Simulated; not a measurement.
# Sn3Gd, LDA: a self-consistent calculation at fixed positions

Program: an electronic-structure code (development build), plane waves with its own PAW datasets. The cell matches entry 1523859 of the Crystallography Open Database, at 0.992 times its volume per atom.

## Input

Lengths are in Å, energies in eV and positions fractional. Keys for the starting density, mixing and convergence are left out.

```yaml
crystal:
  lattice:
    - [4.65775406, 0.0, 0.0]
    - [0.0, 4.65775406, 0.0]
    - [0.0, 0.0, 4.65775406]
  atoms:
    - { symbol: Sn, position: [0.0, 0.5, 0.5] }
    - { symbol: Sn, position: [0.5, 0.0, 0.5] }
    - { symbol: Sn, position: [0.5, 0.5, 0.0] }
    - { symbol: Gd, position: [0.0, 0.0, 0.0] }
kpoints:
  mp_grid: { grid: [4, 4, 4], shift: [0.0, 0.0, 0.0] }
magnetization:
  spin_polarized: false
scf:
  occupations: { method: fermi_dirac }
  lower_state_search: "off"
hamiltonian:
  pseudopotentials: { kind: paw }
  xc: lda
basis:
  ecutwfc: 420
```

## Result

- Free energy: -26761.4335 eV per cell, -6690.3584 eV per atom (its zero depends on the PAW datasets)
- Energy extrapolated to zero smearing: -26761.0385 eV per cell
- Valence electrons: 60
- k-points at the start of the run: 10
- Spin: not polarised

Electrons near each atom are the smooth valence density's integral over a sphere (radii in Å: Sn 1.40, Gd 1.40). The spheres may overlap, only waves up to 11 Å⁻¹ are summed, and the values aren't ionic charges.

| Atom | Electrons |
|---|---|
| Sn 1 | 12.26 |
| Sn 2 | 12.26 |
| Sn 3 | 12.26 |
| Gd 4 | 15.92 |

Long-wave Fourier components of the smooth valence density, as its integral over the cell times exp(-iG·r), in electrons:

| h k l | d, Å | Re | Im |
|---|---|---|---|
| 0 0 1 | 4.658 | 3.12 | 0.00 |
| 0 1 0 | 4.658 | 3.12 | 0.00 |
| 1 0 0 | 4.658 | 3.12 | 0.00 |
| 0 1 1 | 3.293 | 2.50 | 0.00 |
| 0 1 -1 | 3.293 | 2.50 | 0.00 |
| 1 0 1 | 3.293 | 2.50 | 0.00 |
| 1 0 -1 | 3.293 | 2.50 | 0.00 |
| 1 1 0 | 3.293 | 2.50 | 0.00 |
| 1 -1 0 | 3.293 | 2.50 | 0.00 |
| 1 1 1 | 2.689 | 31.5 | 0.00 |
| 1 1 -1 | 2.689 | 31.5 | 0.00 |
| 1 -1 1 | 2.689 | 31.5 | 0.00 |
| 1 -1 -1 | 2.689 | 31.5 | 0.00 |
| 0 0 2 | 2.329 | 27.0 | 0.00 |

This state isn't known to be the ground state.
